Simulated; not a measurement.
# Cu2B2Y2, PBE: a self-consistent calculation at fixed positions

Program: an electronic-structure code (development build), plane waves with its own PAW datasets. The cell is a known structure type with other elements put in, then strained and with its atoms displaced. It was generated, and needn't be a real material.

## Input

Lengths are in Å, energies in eV and positions fractional. Keys for the starting density, mixing and convergence are left out.

```yaml
crystal:
  lattice:
    - [1.834255, 3.426641, -0.032462]
    - [-1.965304, 3.502302, -0.040157]
    - [0.013765, -0.074994, 7.216526]
  atoms:
    - { symbol: Cu, position: [0.275897, 0.373655, 0.240517] }
    - { symbol: Cu, position: [0.647002, 0.662025, 0.775969] }
    - { symbol: B, position: [0.385389, 0.312145, 0.772141] }
    - { symbol: B, position: [0.682798, 0.656135, 0.254355] }
    - { symbol: "Y", position: [0.028095, 0.023139, 0.995433] }
    - { symbol: "Y", position: [0.949704, 0.027833, 0.491788] }
kpoints:
  mp_grid: { grid: [6, 5, 3], shift: [0.5, 0.0, 0.5] }
magnetization:
  spin_polarized: false
scf:
  occupations: { method: fermi_dirac }
  lower_state_search: "off"
hamiltonian:
  pseudopotentials: { kind: paw }
  xc: pbe
basis:
  ecutwfc: 420
```

## Result

- Free energy: -21259.8387 eV per cell, -3543.3065 eV per atom (its zero depends on the PAW datasets)
- Energy extrapolated to zero smearing: -21259.7583 eV per cell
- Valence electrons: 66
- k-points at the start of the run: 45
- Spin: not polarised

Electrons near each atom are the smooth valence density's integral over a sphere (radii in Å: Cu 1.40, B 1.15, Y 1.40). The spheres may overlap, only waves up to 11 Å⁻¹ are summed, and the values aren't ionic charges.

| Atom | Electrons |
|---|---|
| Cu 1 | 18.89 |
| Cu 2 | 18.83 |
| B 3 | 2.59 |
| B 4 | 2.65 |
| Y 5 | 9.03 |
| Y 6 | 8.84 |

Long-wave Fourier components of the smooth valence density, as its integral over the cell times exp(-iG·r), in electrons:

| h k l | d, Å | Re | Im |
|---|---|---|---|
| 0 0 1 | 7.215 | 4.34 | -0.44 |
| 0 0 2 | 3.608 | -21.3 | 4.83 |
| 1 1 0 | 3.462 | -4.30 | -2.86 |
| 0 1 0 | 3.385 | -8.53 | 0.03 |
| 1 0 0 | 3.276 | -2.20 | -1.66 |
| 1 1 -1 | 3.147 | -24.7 | -7.48 |
| 1 1 1 | 3.096 | 21.3 | -0.15 |
| 0 1 -1 | 3.080 | 18.4 | -1.51 |
| 0 1 1 | 3.049 | -22.1 | 4.15 |
| 1 0 -1 | 2.991 | 22.0 | 5.25 |
| 1 0 1 | 2.975 | -24.9 | -8.55 |
| 1 1 -2 | 2.524 | 16.2 | 0.39 |
| 0 1 -2 | 2.485 | 29.0 | -1.93 |
| 1 1 2 | 2.472 | 25.8 | 0.22 |

This state isn't known to be the ground state.
